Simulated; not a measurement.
# Ir2Mn6N, PBE: a self-consistent calculation at fixed positions

Program: an electronic-structure code (development build), plane waves with its own PAW datasets. The cell is a crystal's, with a point defect. It was generated, and needn't be a real material.

## Input

Lengths are in Å, energies in eV and positions fractional. Keys for the starting density, mixing and convergence are left out.

```yaml
crystal:
  lattice:
    - [3.966794, 3.9e-05, -3.966755]
    - [2.2e-05, 3.966768, -1.7e-05]
    - [3.966774, 5.0e-06, 3.966736]
  atoms:
    - { symbol: Ir, position: [0.015972, 0.017039, 0.990147] }
    - { symbol: Ir, position: [0.520807, 0.024481, 0.504877] }
    - { symbol: Mn, position: [0.254323, 0.534725, 0.787577] }
    - { symbol: Mn, position: [0.735537, 0.504124, 0.239572] }
    - { symbol: Mn, position: [0.004348, 0.0188, 0.491149] }
    - { symbol: Mn, position: [0.483143, 0.992712, 0.007687] }
    - { symbol: Mn, position: [0.239039, 0.492675, 0.243843] }
    - { symbol: Mn, position: [0.74495, 0.497407, 0.754138] }
    - { symbol: "N", position: [0.998618, 0.495142, 0.50292] }
kpoints:
  mp_grid: { grid: [3, 5, 3], shift: [0.0, 0.0, 0.0] }
magnetization:
  spin_polarized: false
scf:
  occupations: { method: fermi_dirac }
  lower_state_search: "off"
hamiltonian:
  pseudopotentials: { kind: paw }
  xc: pbe
basis:
  ecutwfc: 420
```

## Result

- Free energy: -47644.9907 eV per cell, -5293.8879 eV per atom (its zero depends on the PAW datasets)
- Energy extrapolated to zero smearing: -47644.7183 eV per cell
- Valence electrons: 129
- k-points at the start of the run: 23
- Spin: not polarised

Electrons near each atom are the smooth valence density's integral over a sphere (radii in Å: Ir 1.40, Mn 1.40, N 1.02). The spheres may overlap, only waves up to 11 Å⁻¹ are summed, and the values aren't ionic charges.

| Atom | Electrons |
|---|---|
| Ir 1 | 15.82 |
| Ir 2 | 15.74 |
| Mn 3 | 14.51 |
| Mn 4 | 14.45 |
| Mn 5 | 14.82 |
| Mn 6 | 14.40 |
| Mn 7 | 14.62 |
| Mn 8 | 14.54 |
| N 9 | 4.97 |

Long-wave Fourier components of the smooth valence density, as its integral over the cell times exp(-iG·r), in electrons:

| h k l | d, Å | Re | Im |
|---|---|---|---|
| 1 0 0 | 5.610 | 3.39 | -1.33 |
| 0 0 1 | 5.610 | 0.48 | -0.31 |
| 1 0 1 | 3.967 | -3.78 | -6.10 |
| 0 1 0 | 3.967 | -3.12 | -2.06 |
| 1 0 -1 | 3.967 | -2.92 | -5.95 |
| 1 1 0 | 3.239 | -0.61 | -2.96 |
| 0 1 1 | 3.239 | -2.62 | 3.26 |
| 0 1 -1 | 3.239 | 1.91 | 2.66 |
| 1 -1 0 | 3.239 | -4.35 | 0.13 |
| 1 1 1 | 2.805 | 2.34 | 0.79 |
| 2 0 0 | 2.805 | 1.24 | -5.92 |
| 1 1 -1 | 2.805 | 1.50 | -6.20 |
| 0 0 2 | 2.805 | 2.73 | 3.60 |
| 1 -1 1 | 2.805 | 1.93 | -2.01 |

This state isn't known to be the ground state.
